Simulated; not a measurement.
# SbNi2Li3I6, PBE: a self-consistent calculation at fixed positions

Program: an electronic-structure code (development build), plane waves with its own PAW datasets. The cell is a known structure type with other elements put in, then strained and with its atoms displaced. It was generated, and needn't be a real material.

## Input

Lengths are in Å, energies in eV and positions fractional. Keys for the starting density, mixing and convergence are left out.

```yaml
crystal:
  lattice:
    - [3.682042, 6.365629, 0.025178]
    - [3.702983, -6.377732, -0.00649]
    - [2.45934, -0.021207, -6.852129]
  atoms:
    - { symbol: Sb, position: [0.996793, 0.028567, 0.047791] }
    - { symbol: Ni, position: [0.308677, 0.657269, 0.971281] }
    - { symbol: Ni, position: [0.697365, 0.372906, 0.970063] }
    - { symbol: Li, position: [0.184138, 0.858057, 0.505921] }
    - { symbol: Li, position: [0.849027, 0.134516, 0.487344] }
    - { symbol: Li, position: [0.47125, 0.475894, 0.556087] }
    - { symbol: I, position: [0.732216, 0.746782, 0.790747] }
    - { symbol: I, position: [0.222064, 0.249012, 0.28218] }
    - { symbol: I, position: [0.470078, 0.095259, 0.736936] }
    - { symbol: I, position: [0.939264, 0.60736, 0.228098] }
    - { symbol: I, position: [0.609234, 0.906942, 0.291069] }
    - { symbol: I, position: [0.069468, 0.424481, 0.749489] }
kpoints:
  mp_grid: { grid: [3, 3, 3], shift: [0.0, 0.5, 0.0] }
magnetization:
  spin_polarized: false
scf:
  occupations: { method: fermi_dirac }
  lower_state_search: "off"
hamiltonian:
  pseudopotentials: { kind: paw }
  xc: pbe
basis:
  ecutwfc: 420
```

## Result

- Free energy: -63857.1472 eV per cell, -5321.4289 eV per atom (its zero depends on the PAW datasets)
- Energy extrapolated to zero smearing: -63856.9845 eV per cell
- Valence electrons: 162
- k-points at the start of the run: 14
- Spin: not polarised

Electrons near each atom are the smooth valence density's integral over a sphere (radii in Å: Sb 1.40, Ni 1.38, Li 1.40, I 1.40). The spheres may overlap, only waves up to 11 Å⁻¹ are summed, and the values aren't ionic charges.

| Atom | Electrons |
|---|---|
| Sb 1 | 13.05 |
| Ni 2 | 17.18 |
| Ni 3 | 17.18 |
| Li 4 | 2.42 |
| Li 5 | 2.78 |
| Li 6 | 2.47 |
| I 7 | 15.10 |
| I 8 | 15.16 |
| I 9 | 15.08 |
| I 10 | 15.07 |
| I 11 | 15.16 |
| I 12 | 15.12 |

Long-wave Fourier components of the smooth valence density, as its integral over the cell times exp(-iG·r), in electrons:

| h k l | d, Å | Re | Im |
|---|---|---|---|
| 0 0 1 | 6.858 | 36.2 | 3.62 |
| 1 -1 0 | 6.372 | -5.79 | 7.89 |
| 0 1 0 | 6.110 | -7.87 | 1.69 |
| 1 0 0 | 6.103 | 3.43 | 5.77 |
| 0 1 1 | 5.433 | -12.8 | -3.48 |
| 1 0 1 | 5.410 | 0.94 | -7.98 |
| 1 -1 -1 | 4.680 | -6.16 | 9.32 |
| 1 -1 1 | 4.656 | -2.21 | -16.5 |
| 1 0 -1 | 4.014 | 7.94 | 17.7 |
| 0 1 -1 | 4.009 | -16.2 | 14.7 |
| 1 1 1 | 3.633 | 32.6 | -2.49 |
| 1 -2 0 | 3.628 | 33.0 | 9.22 |
| 2 -1 0 | 3.623 | 32.7 | 3.45 |
| 1 1 0 | 3.479 | -23.6 | 0.62 |

This state isn't known to be the ground state.
